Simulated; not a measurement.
# Pd2Si2Th, PBE with spin-orbit coupling: a self-consistent calculation at fixed positions

Program: an electronic-structure code (development build), plane waves with its own PAW datasets. The cell is strained, with displaced atoms. It was generated, and needn't be a real material.

## Input

Lengths are in Å, energies in eV and positions fractional. Keys for the starting density, mixing and convergence are left out.

```yaml
crystal:
  lattice:
    - [0.015075, 4.131583, 0.038897]
    - [4.369157, 0.015075, -0.025473]
    - [2.222292, 2.02725, -4.971226]
  atoms:
    - { symbol: Pd, position: [0.803788, 0.231317, 0.496598], spin: 1, spin_axis: [0.38246, 0.3489, -0.85557] }
    - { symbol: Pd, position: [0.216265, 0.763898, 0.502977], spin: 1, spin_axis: [0.38246, 0.3489, -0.85557] }
    - { symbol: Si, position: [0.376599, 0.35901, 0.267245] }
    - { symbol: Si, position: [0.637664, 0.609473, 0.753545] }
    - { symbol: Th, position: [0.985843, 0.020888, 0.968191] }
kpoints:
  mp_grid: { grid: [5, 5, 4], shift: [0.5, 0.5, 0.0] }
magnetization:
  noncollinear: true
  spin_orbit: true
scf:
  occupations: { method: fermi_dirac }
hamiltonian:
  pseudopotentials: { kind: paw_fr }
  xc: pbe
basis:
  ecutwfc: 420
```

## Result

- Free energy: -28532.2475 eV per cell, -5706.4495 eV per atom (its zero depends on the PAW datasets)
- Energy extrapolated to zero smearing: -28532.2132 eV per cell
- Valence electrons: 56
- k-points at the start of the run: 100
- Spin: spinor wavefunctions, with every site's spin moment under 0.01 μB

Electrons near each atom are the smooth valence density's integral over a sphere (radii in Å: Pd 1.40, Si 1.40, Th 1.40). The spheres may overlap, only waves up to 11 Å⁻¹ are summed, and the values aren't ionic charges.

| Atom | Electrons |
|---|---|
| Pd 1 | 17.70 |
| Pd 2 | 17.67 |
| Si 3 | 3.77 |
| Si 4 | 3.71 |
| Th 5 | 8.50 |

Long-wave Fourier components of the smooth valence density, as its integral over the cell times exp(-iG·r), in electrons:

| h k l | d, Å | Re | Im |
|---|---|---|---|
| 0 0 1 | 4.977 | -23.1 | 1.51 |
| 0 1 1 | 4.018 | -0.05 | 0.25 |
| 0 1 0 | 3.983 | 6.04 | -1.04 |
| 1 0 0 | 3.841 | 10.6 | 0.18 |
| 1 0 1 | 3.790 | -4.02 | 2.35 |
| 1 1 1 | 3.013 | -17.2 | 1.67 |
| 1 -1 0 | 2.991 | -15.8 | 2.19 |
| 0 1 2 | 2.658 | 6.81 | 0.77 |
| 0 1 -1 | 2.627 | 1.87 | -0.77 |
| 1 0 -1 | 2.611 | -2.30 | 0.10 |
| 1 -1 -1 | 2.588 | 21.3 | -1.44 |
| 1 1 0 | 2.583 | 22.6 | -1.10 |
| 1 1 2 | 2.571 | 22.4 | -0.01 |
| 1 0 2 | 2.563 | 7.79 | 0.76 |

This state isn't known to be the ground state.
